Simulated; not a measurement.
# Co2Er, r2SCAN: a self-consistent calculation at fixed positions

Program: an electronic-structure code (development build), plane waves with its own PAW datasets. The cell is a known structure type with other elements put in, at an estimated volume. It was generated, and needn't be a real material.

## Input

Lengths are in Å, energies in eV and positions fractional. Keys for the starting density, mixing and convergence are left out.

```yaml
crystal:
  lattice:
    - [3.88087182, 0.0, 0.0]
    - [-1.94043591, 3.36093732, 0.0]
    - [0.0, 0.0, 3.72860833]
  atoms:
    - { symbol: Co, position: [0.3333, 0.6667, 0.5] }
    - { symbol: Co, position: [0.6666, 0.3333, 0.5] }
    - { symbol: Er, position: [0.0, 0.0, 0.0] }
kpoints:
  mp_grid: { grid: [5, 5, 5], shift: [0.0, 0.0, 0.5] }
magnetization:
  spin_polarized: false
scf:
  occupations: { method: fermi_dirac }
  lower_state_search: standard
hamiltonian:
  pseudopotentials: { kind: paw }
  xc: r2scan
basis:
  ecutwfc: 500
```

## Result

- Free energy: -22359.0365 eV per cell, -7453.0122 eV per atom (its zero depends on the PAW datasets)
- Energy extrapolated to zero smearing: -22358.7940 eV per cell
- Valence electrons: 56
- k-points at the start of the run: 63 (the crystal's symmetry wasn't imposed)
- Spin: not polarised

Electrons near each atom are the smooth valence density's integral over a sphere (radii in Å: Co 1.39, Er 1.40). The spheres may overlap, only waves up to 11 Å⁻¹ are summed, and the values aren't ionic charges.

| Atom | Electrons |
|---|---|
| Co 1 | 17.03 |
| Co 2 | 17.03 |
| Er 3 | 20.01 |

Long-wave Fourier components of the smooth valence density, as its integral over the cell times exp(-iG·r), in electrons:

| h k l | d, Å | Re | Im |
|---|---|---|---|
| 0 0 1 | 3.729 | -11.4 | 0.00 |
| 0 1 0 | 3.361 | 2.23 | 0.00 |
| 1 0 0 | 3.361 | 2.23 | 0.00 |
| 1 -1 0 | 3.361 | 2.23 | 0.00 |
| 0 1 1 | 2.496 | 24.0 | 0.00 |
| 0 1 -1 | 2.496 | 24.0 | 0.00 |
| 1 0 1 | 2.496 | 24.0 | 0.00 |
| 1 0 -1 | 2.496 | 24.0 | 0.00 |
| 1 -1 1 | 2.496 | 24.0 | 0.00 |
| 1 -1 -1 | 2.496 | 24.0 | 0.00 |
| 1 1 0 | 1.940 | 28.5 | 0.01 |
| 1 -2 0 | 1.940 | 28.5 | 0.01 |
| 2 -1 0 | 1.940 | 28.5 | 0.01 |
| 0 0 2 | 1.864 | 27.2 | 0.00 |

This state isn't known to be the ground state.
